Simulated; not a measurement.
# LuNaS2, r2SCAN: a self-consistent calculation at fixed positions

Program: an electronic-structure code (development build), plane waves with its own PAW datasets. The cell matches entry 2019541 of the Crystallography Open Database, at 1.000 times its volume per atom.

## Input

Lengths are in Å, energies in eV and positions fractional. Keys for the starting density, mixing and convergence are left out.

```yaml
crystal:
  lattice:
    - [3.891502, 0.0, 0.0]
    - [-1.945751, 3.370141, 0.0]
    - [0.0, -2.246757, 6.617693]
  atoms:
    - { symbol: Lu, position: [0.5, 0.0, 0.5] }
    - { symbol: Na, position: [0.0, 0.0, 0.0] }
    - { symbol: S, position: [0.24146, 0.48292, 0.72438] }
    - { symbol: S, position: [0.75854, 0.51708, 0.27562] }
kpoints:
  mp_grid: { grid: [5, 6, 3], shift: [0.0, 0.5, 0.5] }
magnetization:
  spin_polarized: false
scf:
  occupations: { method: fermi_dirac }
  lower_state_search: "off"
hamiltonian:
  pseudopotentials: { kind: paw }
  xc: r2scan
basis:
  ecutwfc: 500
```

## Result

- Free energy: -18052.3901 eV per cell, -4513.0975 eV per atom (its zero depends on the PAW datasets)
- Energy extrapolated to zero smearing: -18052.3901 eV per cell
- Valence electrons: 46
- k-points at the start of the run: 45
- Spin: not polarised

Electrons near each atom are the smooth valence density's integral over a sphere (radii in Å: Lu 1.40, Na 1.40, S 1.32). The spheres may overlap, only waves up to 11 Å⁻¹ are summed, and the values aren't ionic charges.

| Atom | Electrons |
|---|---|
| Lu 1 | 22.85 |
| Na 2 | 8.25 |
| S 3 | 5.46 |
| S 4 | 5.46 |

Long-wave Fourier components of the smooth valence density, as its integral over the cell times exp(-iG·r), in electrons:

| h k l | d, Å | Re | Im |
|---|---|---|---|
| 0 0 1 | 6.618 | -16.1 | 0.00 |
| 1 0 0 | 3.323 | -10.8 | 0.00 |
| 0 1 -1 | 3.323 | -10.8 | 0.00 |
| 1 -1 0 | 3.323 | -10.8 | 0.00 |
| 0 0 2 | 3.309 | 19.0 | 0.00 |
| 1 0 -1 | 3.191 | 18.6 | 0.00 |
| 0 1 0 | 3.191 | 18.6 | 0.00 |
| 1 -1 1 | 3.191 | 18.6 | 0.00 |
| 1 0 1 | 2.788 | 27.5 | 0.00 |
| 1 -1 -1 | 2.788 | 27.5 | 0.00 |
| 0 1 -2 | 2.788 | 27.5 | 0.00 |
| 1 0 -2 | 2.569 | -8.27 | 0.00 |
| 0 1 1 | 2.569 | -8.27 | 0.00 |
| 1 -1 2 | 2.569 | -8.27 | 0.00 |

This state isn't known to be the ground state.
